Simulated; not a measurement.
# Rh4Ge4Ce2, a composed functional: a self-consistent calculation at fixed positions

Program: an electronic-structure code (development build), plane waves with its own PAW datasets. The cell is a known structure type with other elements put in, at an estimated volume. It was generated, and needn't be a real material.

## Input

Lengths are in Å, energies in eV and positions fractional. Keys for the starting density, mixing and convergence are left out.

```yaml
crystal:
  lattice:
    - [4.274708, 0.0, 0.0]
    - [0.0, 4.274708, 0.0]
    - [0.0, 0.0, 10.172595]
  atoms:
    - { symbol: Rh, position: [0.0, 0.0, 0.0] }
    - { symbol: Rh, position: [0.5, 0.5, 0.0] }
    - { symbol: Ge, position: [0.0, 0.5, 0.86] }
    - { symbol: Ge, position: [0.5, 0.0, 0.14] }
    - { symbol: Ce, position: [0.0, 0.5, 0.26] }
    - { symbol: Ce, position: [0.5, 0.0, 0.74] }
    - { symbol: Ge, position: [0.0, 0.0, 0.5] }
    - { symbol: Ge, position: [0.5, 0.5, 0.5] }
    - { symbol: Rh, position: [0.0, 0.5, 0.63] }
    - { symbol: Rh, position: [0.5, 0.0, 0.37] }
kpoints:
  mp_grid: { grid: [4, 4, 2], shift: [0.0, 0.0, 0.0] }
magnetization:
  spin_polarized: false
scf:
  occupations: { method: fermi_dirac, width: 0.0178 }
  lower_state_search: standard
hamiltonian:
  pseudopotentials: { kind: paw }
  xc: { exchange: r2scan, correlation: pbe }
basis:
  ecutwfc: 500
```

## Result

- Free energy: -56054.3737 eV per cell, -5605.4374 eV per atom (its zero depends on the PAW datasets)
- Energy extrapolated to zero smearing: -56054.3674 eV per cell
- Valence electrons: 148
- k-points at the start of the run: 12
- Spin: not polarised

Electrons near each atom are the smooth valence density's integral over a sphere (radii in Å: Rh 1.40, Ge 1.40, Ce 1.40). The spheres may overlap, only waves up to 11 Å⁻¹ are summed, and the values aren't ionic charges.

| Atom | Electrons |
|---|---|
| Rh 1 | 16.29 |
| Rh 2 | 16.29 |
| Ge 3 | 13.34 |
| Ge 4 | 13.34 |
| Ce 5 | 9.23 |
| Ce 6 | 9.23 |
| Ge 7 | 13.25 |
| Ge 8 | 13.25 |
| Rh 9 | 16.65 |
| Rh 10 | 16.65 |

Long-wave Fourier components of the smooth valence density, as its integral over the cell times exp(-iG·r), in electrons:

| h k l | d, Å | Re | Im |
|---|---|---|---|
| 0 0 1 | 10.173 | -0.83 | 0.00 |
| 0 0 2 | 5.086 | 30.1 | 0.00 |
| 0 1 1 | 3.941 | 0.00 | -22.9 |
| 0 1 -1 | 3.941 | 0.00 | 22.9 |
| 1 0 1 | 3.941 | 0.00 | 22.9 |
| 1 0 -1 | 3.941 | 0.00 | -22.9 |
| 0 0 3 | 3.391 | 5.22 | 0.00 |
| 0 1 2 | 3.272 | 0.00 | 1.76 |
| 0 1 -2 | 3.272 | 0.00 | -1.76 |
| 1 0 2 | 3.272 | 0.00 | -1.76 |
| 1 0 -2 | 3.272 | 0.00 | 1.76 |
| 1 1 0 | 3.023 | -9.04 | 0.00 |
| 1 -1 0 | 3.023 | -9.04 | 0.00 |
| 1 1 1 | 2.897 | 4.53 | 0.00 |

This state isn't known to be the ground state.
